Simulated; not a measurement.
# Tb2Se4Rb2, PBE +U: a self-consistent calculation at fixed positions

Program: an electronic-structure code (development build), plane waves with its own PAW datasets. The cell is a known structure type with other elements put in, at an estimated volume. It was generated, and needn't be a real material.

## Input

Lengths are in Å, energies in eV and positions fractional. Keys for the starting density, mixing and convergence are left out.

```yaml
crystal:
  lattice:
    - [2.11598313, 1.22166088, 7.9824178]
    - [-2.11598313, 3.66498467, 0.0]
    - [2.11598313, 6.10830846, -7.9824178]
  atoms:
    - { symbol: Tb, position: [0.0, 0.5, 0.5] }
    - { symbol: Tb, position: [0.5, 0.5, 0.0] }
    - { symbol: Se, position: [0.4618, 0.2309, 0.7691] }
    - { symbol: Se, position: [0.9618, 0.2309, 0.2691] }
    - { symbol: Se, position: [0.0382, 0.7691, 0.7309] }
    - { symbol: Se, position: [0.5382, 0.7691, 0.2309] }
    - { symbol: Rb, position: [0.0, 0.0, 0.0] }
    - { symbol: Rb, position: [0.5, 0.0, 0.5] }
kpoints:
  mp_grid: { grid: [3, 5, 3], shift: [0.0, 0.0, 0.0] }
magnetization:
  spin_polarized: true
scf:
  occupations: { method: fermi_dirac, width: 0.0233 }
hamiltonian:
  pseudopotentials: { kind: paw }
  xc: pbe
  hubbard:
    projectors: all-electron-ortho-atomic
    sites: [{ species: Tb, l: f, u_eff: 4.88 }]
basis:
  ecutwfc: 420
```

## Result

- Free energy: -48311.6615 eV per cell, -6038.9577 eV per atom (its zero depends on the PAW datasets)
- Energy extrapolated to zero smearing: -48311.6615 eV per cell
- Valence electrons: 120
- k-points at the start of the run: 23 (the crystal's symmetry wasn't imposed)
- Spin: collinear
- Total spin moment of the cell: about 0.0 μB

Electrons near each atom are the smooth valence density's integral over a sphere (radii in Å: Tb 1.40, Se 1.40, Rb 1.40). The spheres may overlap, only waves up to 11 Å⁻¹ are summed, and the values aren't ionic charges. The spin moments are the program's own, from other spheres that don't overlap.

| Atom | Electrons | Spin moment, μB |
|---|---|---|
| Tb 1 | 16.60 | -5.99 |
| Tb 2 | 16.60 | 5.99 |
| Se 3 | 15.13 | -0.01 |
| Se 4 | 15.13 | 0.01 |
| Se 5 | 15.13 | 0.01 |
| Se 6 | 15.13 | -0.01 |
| Rb 7 | 7.45 | 0.00 |
| Rb 8 | 7.45 | 0.00 |

Long-wave Fourier components of the smooth valence density, as its integral over the cell times exp(-iG·r), in electrons:

| h k l | d, Å | Re | Im |
|---|---|---|---|
| 1 0 -1 | 7.982 | -40.3 | 0.00 |
| 2 0 -2 | 3.991 | -0.04 | 0.00 |
| 0 1 0 | 3.623 | -9.80 | 0.00 |
| 1 0 1 | 3.623 | -9.80 | 0.00 |
| 0 1 2 | 3.623 | -9.80 | 0.00 |
| 0 0 2 | 3.505 | -11.3 | 0.00 |
| 1 -1 -1 | 3.505 | -11.3 | 0.00 |
| 1 1 1 | 3.505 | -11.3 | 0.00 |
| 2 0 0 | 3.126 | 72.3 | 0.00 |
| 1 1 -1 | 3.126 | 72.4 | 0.00 |
| 1 -1 -3 | 3.126 | 72.4 | 0.00 |
| 1 0 -3 | 2.911 | 9.81 | 0.00 |
| 2 -1 -2 | 2.911 | 9.81 | 0.00 |
| 2 1 0 | 2.911 | 9.81 | 0.00 |

This state isn't known to be the ground state. An open f shell has many self-consistent states, and a run often ends in a higher one.
